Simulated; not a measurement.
# ISb2NCl, PBE with spin-orbit coupling: a self-consistent calculation at fixed positions

Program: an electronic-structure code (development build), plane waves with its own PAW datasets. The cell is a crystal's, with a point defect. It was generated, and needn't be a real material.

## Input

Lengths are in Å, energies in eV and positions fractional. Keys for the starting density, mixing and convergence are left out.

```yaml
crystal:
  lattice:
    - [2.158064, 3.742366, -0.001556]
    - [-2.151349, 3.738489, -0.006226]
    - [-2.144616, 1.236236, 8.212919]
  atoms:
    - { symbol: I, position: [0.01094, 0.020546, 0.016578] }
    - { symbol: Sb, position: [0.362343, 0.465217, 0.787565] }
    - { symbol: Sb, position: [0.655496, 0.563505, 0.170287] }
    - { symbol: "N", position: [0.477606, 0.038896, 0.500722] }
    - { symbol: Cl, position: [0.822742, 0.218103, 0.553289] }
kpoints:
  mp_grid: { grid: [5, 5, 3], shift: [0.0, 0.5, 0.5] }
magnetization:
  noncollinear: true
  spin_orbit: true
scf:
  occupations: { method: fermi_dirac, width: 0.0332 }
hamiltonian:
  pseudopotentials: { kind: paw_fr }
  xc: pbe
basis:
  ecutwfc: 420
```

## Result

- Free energy: -21944.7698 eV per cell, -4388.9540 eV per atom (its zero depends on the PAW datasets)
- Energy extrapolated to zero smearing: -21944.7602 eV per cell
- Valence electrons: 59
- k-points at the start of the run: 38
- Spin: spinor wavefunctions, with every site's spin moment under 0.01 μB

Electrons near each atom are the smooth valence density's integral over a sphere (radii in Å: I 1.40, Sb 1.40, N 1.02, Cl 1.28). The spheres may overlap, only waves up to 11 Å⁻¹ are summed, and the values aren't ionic charges.

| Atom | Electrons |
|---|---|
| I 1 | 15.23 |
| Sb 2 | 12.88 |
| Sb 3 | 13.13 |
| N 4 | 4.24 |
| Cl 5 | 6.07 |

Long-wave Fourier components of the smooth valence density, as its integral over the cell times exp(-iG·r), in electrons:

| h k l | d, Å | Re | Im |
|---|---|---|---|
| 0 0 1 | 8.216 | 14.5 | 1.78 |
| 0 0 2 | 4.108 | 4.38 | -9.75 |
| 1 1 0 | 3.699 | 18.6 | -4.08 |
| 1 0 0 | 3.695 | -2.61 | 3.28 |
| 0 1 1 | 3.688 | 7.03 | 2.55 |
| 1 1 1 | 3.577 | -3.89 | -1.24 |
| 1 0 -1 | 3.575 | -4.34 | 0.37 |
| 0 1 0 | 3.574 | -3.26 | -4.72 |
| 1 1 -1 | 3.200 | 28.1 | -6.73 |
| 1 0 1 | 3.197 | 20.9 | -3.17 |
| 0 1 2 | 3.188 | 28.1 | -4.68 |
| 0 1 -1 | 2.979 | -5.58 | 5.76 |
| 1 0 -2 | 2.977 | 4.51 | 4.68 |
| 1 1 2 | 2.977 | -7.41 | -8.15 |

A later search on this cell and these settings reached a state 21 meV per atom lower, so the state above isn't the ground state.
